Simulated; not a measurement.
# Ga2, PBE: a self-consistent calculation at fixed positions

Program: an electronic-structure code (development build), plane waves with its own PAW datasets. The system is an isolated atom, molecule or cluster in a periodic box.

## Input

Lengths are in Å, energies in eV and positions fractional. Keys for the starting density, mixing and convergence are left out.

```yaml
crystal:
  lattice:
    - [9.567394, 0.0, 0.0]
    - [0.0, 7.372109, 0.0]
    - [0.0, 0.0, 11.08913]
  atoms:
    - { symbol: Ga, position: [0.388121, 0.579895, 0.724422] }
    - { symbol: Ga, position: [0.168803, 0.471315, 0.862032] }
kpoints:
  mp_grid: { grid: [1, 1, 1], shift: [0.0, 0.0, 0.0] }
magnetization:
  spin_polarized: false
scf:
  occupations: { method: fermi_dirac }
  lower_state_search: "off"
hamiltonian:
  pseudopotentials: { kind: paw }
  xc: pbe
basis:
  ecutwfc: 420
```

## Result

- Free energy: -7562.1754 eV per cell, -3781.0877 eV per atom (its zero depends on the PAW datasets)
- Energy extrapolated to zero smearing: -7561.9956 eV per cell
- Valence electrons: 26
- k-points at the start of the run: 1
- Spin: not polarised

Electrons near each atom are the smooth valence density's integral over a sphere (radii in Å: Ga 1.40). The spheres may overlap, only waves up to 11 Å⁻¹ are summed, and the values aren't ionic charges.

| Atom | Electrons |
|---|---|
| Ga 1 | 11.59 |
| Ga 2 | 11.59 |

Long-wave Fourier components of the smooth valence density, as its integral over the cell times exp(-iG·r), in electrons:

| h k l | d, Å | Re | Im |
|---|---|---|---|
| 0 0 1 | 11.089 | 6.10 | 21.9 |
| 1 0 0 | 9.567 | -3.39 | -18.7 |
| 0 1 0 | 7.372 | -22.4 | 3.63 |
| 1 0 1 | 7.244 | 20.8 | -10.1 |
| 1 0 -1 | 7.244 | -10.3 | -0.95 |
| 0 1 1 | 6.139 | -9.74 | -21.1 |
| 0 1 -1 | 6.139 | -1.84 | 16.5 |
| 1 1 0 | 5.840 | 3.93 | 11.1 |
| 1 -1 0 | 5.840 | 0.39 | 21.7 |
| 0 0 2 | 5.545 | -12.6 | 7.59 |
| 1 1 1 | 5.167 | -15.1 | 10.6 |
| 1 1 -1 | 5.167 | 2.39 | -0.16 |
| 1 -1 1 | 5.167 | -21.4 | 6.38 |
| 1 -1 -1 | 5.167 | 15.4 | 3.99 |

This state isn't known to be the ground state.
